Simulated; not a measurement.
# Cs2Ho2Zn2Te6, PBE: a self-consistent calculation at fixed positions

Program: an electronic-structure code (development build), plane waves with its own PAW datasets. The cell is strained, with displaced atoms. It was generated, and needn't be a real material.

## Input

Lengths are in Å, energies in eV and positions fractional. Keys for the starting density, mixing and convergence are left out.

```yaml
crystal:
  lattice:
    - [4.233629, -0.02702, 0.024798]
    - [2.168437, -8.096118, 0.167065]
    - [-0.065631, 0.214263, -11.228795]
  atoms:
    - { symbol: Cs, position: [0.755617, 0.515503, 0.752477] }
    - { symbol: Cs, position: [0.256991, 0.489122, 0.248734] }
    - { symbol: Ho, position: [0.000106, 0.994317, 0.000343] }
    - { symbol: Ho, position: [0.979861, 0.007143, 0.502216] }
    - { symbol: Zn, position: [0.457613, 0.079505, 0.750164] }
    - { symbol: Zn, position: [0.545699, 0.920452, 0.253869] }
    - { symbol: Te, position: [0.374423, 0.245258, 0.939961] }
    - { symbol: Te, position: [0.610061, 0.754975, 0.4403] }
    - { symbol: Te, position: [0.62765, 0.75844, 0.053438] }
    - { symbol: Te, position: [0.368543, 0.249217, 0.55292] }
    - { symbol: Te, position: [0.0616, 0.877523, 0.743497] }
    - { symbol: Te, position: [0.932222, 0.121124, 0.252296] }
kpoints:
  mp_grid: { grid: [5, 3, 2], shift: [0.5, 0.5, 0.5] }
magnetization:
  spin_polarized: false
scf:
  occupations: { method: fermi_dirac }
  lower_state_search: "off"
hamiltonian:
  pseudopotentials: { kind: paw }
  xc: pbe
basis:
  ecutwfc: 420
```

## Result

- Free energy: -82504.8005 eV per cell, -6875.4000 eV per atom (its zero depends on the PAW datasets)
- Energy extrapolated to zero smearing: -82504.1011 eV per cell
- Valence electrons: 180
- k-points at the start of the run: 15
- Spin: not polarised

Electrons near each atom are the smooth valence density's integral over a sphere (radii in Å: Cs 1.40, Ho 1.40, Zn 1.40, Te 1.40). The spheres may overlap, only waves up to 11 Å⁻¹ are summed, and the values aren't ionic charges.

| Atom | Electrons |
|---|---|
| Cs 1 | 6.70 |
| Cs 2 | 6.70 |
| Ho 3 | 19.01 |
| Ho 4 | 19.03 |
| Zn 5 | 11.38 |
| Zn 6 | 11.39 |
| Te 7 | 14.26 |
| Te 8 | 14.26 |
| Te 9 | 14.28 |
| Te 10 | 14.25 |
| Te 11 | 14.28 |
| Te 12 | 14.28 |

Long-wave Fourier components of the smooth valence density, as the integral over the cell of the density times exp(-iG·r), in electrons:

| h k l | d, Å | Re | Im |
|---|---|---|---|
| 0 0 1 | 11.222 | -0.95 | 0.21 |
| 0 1 0 | 8.078 | 66.6 | 0.11 |
| 0 1 -1 | 6.678 | -9.83 | 1.61 |
| 0 1 1 | 6.441 | 9.15 | 1.43 |
| 0 0 2 | 5.611 | 16.4 | 1.07 |
| 0 1 -2 | 4.693 | 9.38 | 0.20 |
| 0 1 2 | 4.528 | 10.6 | -0.95 |
| 1 1 0 | 4.107 | 0.57 | 2.07 |
| 1 0 0 | 4.082 | 1.49 | 1.61 |
| 0 2 0 | 4.039 | 5.81 | 0.61 |
| 1 1 -1 | 3.883 | 13.0 | 0.71 |
| 0 2 -1 | 3.847 | 4.47 | 2.02 |
| 1 0 -1 | 3.838 | -16.0 | -1.54 |
| 1 0 1 | 3.835 | 16.5 | 0.45 |

This state isn't known to be the ground state. Spin polarisation was switched off, and a magnetic state may lie much lower.
